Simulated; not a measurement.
# Pt5La, PBE: a self-consistent calculation at fixed positions

Program: an electronic-structure code (development build), plane waves with its own PAW datasets. The cell is strained, with displaced atoms. It was generated, and needn't be a real material.

## Input

Lengths are in Å, energies in eV and positions fractional. Keys for the starting density, mixing and convergence are left out.

```yaml
crystal:
  lattice:
    - [5.499959, -0.08662, -0.106741]
    - [-2.824995, 4.828555, 0.066302]
    - [-0.08685, 0.012149, 4.435275]
  atoms:
    - { symbol: Pt, position: [0.396179, 0.731491, 0.044512] }
    - { symbol: Pt, position: [0.732769, 0.360168, 0.91216] }
    - { symbol: Pt, position: [0.485224, 0.08364, 0.422099] }
    - { symbol: Pt, position: [0.53517, 0.520686, 0.506145] }
    - { symbol: Pt, position: [0.059832, 0.543096, 0.550683] }
    - { symbol: La, position: [0.008825, 0.966296, 0.977437] }
kpoints:
  mp_grid: { grid: [4, 4, 4], shift: [0.5, 0.0, 0.5] }
magnetization:
  spin_polarized: false
scf:
  occupations: { method: fermi_dirac }
  lower_state_search: "off"
hamiltonian:
  pseudopotentials: { kind: paw }
  xc: pbe
basis:
  ecutwfc: 420
```

## Result

- Free energy: -68866.1787 eV per cell, -11477.6964 eV per atom (its zero depends on the PAW datasets)
- Energy extrapolated to zero smearing: -68866.0869 eV per cell
- Valence electrons: 101
- k-points at the start of the run: 32
- Spin: not polarised

Electrons near each atom are the smooth valence density's integral over a sphere (radii in Å: Pt 1.40, La 1.40). The spheres may overlap, only waves up to 11 Å⁻¹ are summed, and the values aren't ionic charges.

| Atom | Electrons |
|---|---|
| Pt 1 | 17.13 |
| Pt 2 | 17.41 |
| Pt 3 | 17.31 |
| Pt 4 | 17.25 |
| Pt 5 | 17.26 |
| La 6 | 8.23 |

Long-wave Fourier components of the smooth valence density, as its integral over the cell times exp(-iG·r), in electrons:

| h k l | d, Å | Re | Im |
|---|---|---|---|
| 1 -1 0 | 4.830 | -22.8 | -8.12 |
| 0 1 0 | 4.783 | -20.0 | 3.30 |
| 1 0 0 | 4.702 | -21.3 | 1.73 |
| 0 0 1 | 4.433 | -7.76 | 2.75 |
| 1 -1 -1 | 3.327 | -4.30 | 8.00 |
| 1 0 -1 | 3.276 | 13.2 | -5.70 |
| 0 1 1 | 3.259 | 14.1 | -6.44 |
| 0 1 -1 | 3.244 | 6.06 | 16.8 |
| 1 -1 1 | 3.208 | 3.20 | 6.39 |
| 1 0 1 | 3.176 | -1.55 | 15.9 |
| 1 -2 0 | 2.796 | 17.9 | -6.23 |
| 2 -1 0 | 2.747 | 9.30 | 3.24 |
| 1 1 0 | 2.721 | 10.5 | -5.26 |
| 2 -2 0 | 2.415 | 17.2 | 4.41 |

This state isn't known to be the ground state.
